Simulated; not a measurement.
# NdPd3, PBE: a self-consistent calculation at fixed positions

Program: an electronic-structure code (development build), plane waves with its own PAW datasets. The cell matches entry 1539751 of the Crystallography Open Database, at 1.012 times its volume per atom.

## Input

Lengths are in Å, energies in eV and positions fractional. Keys for the starting density, mixing and convergence are left out.

```yaml
crystal:
  lattice:
    - [4.14130124, 0.0, 0.0]
    - [0.0, 4.14130124, 0.0]
    - [0.0, 0.0, 4.14130124]
  atoms:
    - { symbol: Nd, position: [0.0, 0.0, 0.0], spin: 3, spin_axis: [1.0, 0.0, 0.0] }
    - { symbol: Pd, position: [0.0, 0.5, 0.5], spin: 1, spin_axis: [-0.5, 0.86602, 0.0] }
    - { symbol: Pd, position: [0.5, 0.0, 0.5], spin: 1, spin_axis: [-0.49999, -0.86603, 0.0] }
    - { symbol: Pd, position: [0.5, 0.5, 0.0], spin: 1, spin_axis: [1.0, 1.0e-05, 0.0] }
kpoints:
  mp_grid: { grid: [4, 4, 4], shift: [0.5, 0.5, 0.5] }
magnetization:
  noncollinear: true
  spin_orbit: false
scf:
  occupations: { method: fermi_dirac, width: 0.0407 }
hamiltonian:
  pseudopotentials: { kind: paw }
  xc: pbe
basis:
  ecutwfc: 420
```

## Result

- Free energy: -28252.3918 eV per cell, -7063.0979 eV per atom (its zero depends on the PAW datasets)
- Energy extrapolated to zero smearing: -28252.3756 eV per cell
- Valence electrons: 68
- k-points at the start of the run: 8
- Spin: spinor wavefunctions
- Total spin moment of the cell: about (3.1, 0.0, 0.0) μB

Electrons near each atom are the smooth valence density's integral over a sphere (radii in Å: Nd 1.40, Pd 1.40). The spheres may overlap, only waves up to 11 Å⁻¹ are summed, and the values aren't ionic charges. The spin moments are the program's own, under a smooth weight round each atom that overlaps its neighbours', so an atom can show some of a neighbour's spin and they needn't add up to the total.

| Atom | Electrons | Spin moment (x, y, z), μB |
|---|---|---|
| Nd 1 | 11.70 | 2.80, 0.02, 0.00 |
| Pd 2 | 17.32 | -0.01, 0.00, 0.00 |
| Pd 3 | 17.32 | -0.01, 0.00, 0.00 |
| Pd 4 | 17.32 | -0.01, 0.00, 0.00 |

Long-wave Fourier components of the smooth valence density, as its integral over the cell times exp(-iG·r), in electrons:

| h k l | d, Å | Re | Im |
|---|---|---|---|
| 0 0 1 | 4.141 | -5.17 | 0.00 |
| 0 1 0 | 4.141 | -5.17 | 0.00 |
| 1 0 0 | 4.141 | -5.17 | 0.00 |
| 0 1 1 | 2.928 | -5.08 | 0.00 |
| 0 1 -1 | 2.928 | -5.08 | 0.00 |
| 1 0 1 | 2.928 | -5.08 | 0.00 |
| 1 0 -1 | 2.928 | -5.08 | 0.00 |
| 1 1 0 | 2.928 | -5.08 | 0.00 |
| 1 -1 0 | 2.928 | -5.08 | 0.00 |
| 1 1 1 | 2.391 | 32.7 | 0.00 |
| 1 1 -1 | 2.391 | 32.7 | 0.00 |
| 1 -1 1 | 2.391 | 32.7 | 0.00 |
| 1 -1 -1 | 2.391 | 32.7 | 0.00 |
| 0 0 2 | 2.071 | 26.8 | 0.00 |

A later search on this cell and these settings reached a state 4.6 meV per atom lower, so the state above isn't the ground state. An open f shell has many self-consistent states, and a run often ends in a higher one.
